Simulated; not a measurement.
# AuCu3, PBE0: a self-consistent calculation at fixed positions

Program: an electronic-structure code (development build), plane waves with its own PAW datasets. The cell is strained, with displaced atoms. It was generated, and needn't be a real material.

## Input

Lengths are in Å, energies in eV and positions fractional. Keys for the starting density, mixing and convergence are left out.

```yaml
crystal:
  lattice:
    - [3.851218, -0.039757, -0.028263]
    - [-0.039757, 3.78852, 0.055739]
    - [-0.028263, 0.055739, 3.637427]
  atoms:
    - { symbol: Au, position: [0.003857, 0.064795, 0.015068] }
    - { symbol: Cu, position: [0.921824, 0.619454, 0.464545], spin: 1.0 }
    - { symbol: Cu, position: [0.48481, 0.003259, 0.478452], spin: 1.0 }
    - { symbol: Cu, position: [0.543885, 0.53562, 0.945658], spin: 1.0 }
kpoints:
  mp_grid: { grid: [5, 5, 5], shift: [0, 0, 0] }
magnetization:
  spin_polarized: true
scf:
  occupations: { method: fermi_dirac, width: 0.0283 }
hamiltonian:
  pseudopotentials: { kind: paw }
  xc: pbe0
basis:
  ecutwfc: 420
```

## Result

- Free energy: -33021.4126 eV per cell, -8255.3531 eV per atom (its zero depends on the PAW datasets)
- Energy extrapolated to zero smearing: -33021.4126 eV per cell
- Valence electrons: 76
- k-points at the start of the run: 63
- Spin: collinear, with every site's spin moment under 0.01 μB

Electrons near each atom are the smooth valence density's integral over a sphere (radii in Å: Au 1.40, Cu 1.40). The spheres may overlap, only waves up to 11 Å⁻¹ are summed, and the values aren't ionic charges.

| Atom | Electrons |
|---|---|
| Au 1 | 18.10 |
| Cu 2 | 18.98 |
| Cu 3 | 18.83 |
| Cu 4 | 18.77 |

Long-wave Fourier components of the smooth valence density, as its integral over the cell times exp(-iG·r), in electrons:

| h k l | d, Å | Re | Im |
|---|---|---|---|
| 1 0 0 | 3.850 | -3.25 | 10.1 |
| 0 1 0 | 3.787 | 1.48 | 8.64 |
| 0 0 1 | 3.636 | -2.66 | -1.63 |
| 1 -1 0 | 2.728 | 5.51 | -11.6 |
| 1 1 0 | 2.673 | -5.51 | -8.50 |
| 1 0 -1 | 2.663 | -0.35 | 4.52 |
| 0 1 1 | 2.663 | -6.36 | -15.2 |
| 1 0 1 | 2.624 | -0.51 | -7.96 |
| 0 1 -1 | 2.584 | -7.64 | -4.92 |
| 1 -1 -1 | 2.216 | 37.4 | 9.30 |
| 1 1 1 | 2.165 | 42.9 | -3.82 |
| 1 -1 1 | 2.149 | 32.1 | 20.7 |
| 1 1 -1 | 2.142 | 38.1 | -17.9 |
| 2 0 0 | 1.925 | 33.1 | 5.19 |

This state isn't known to be the ground state.
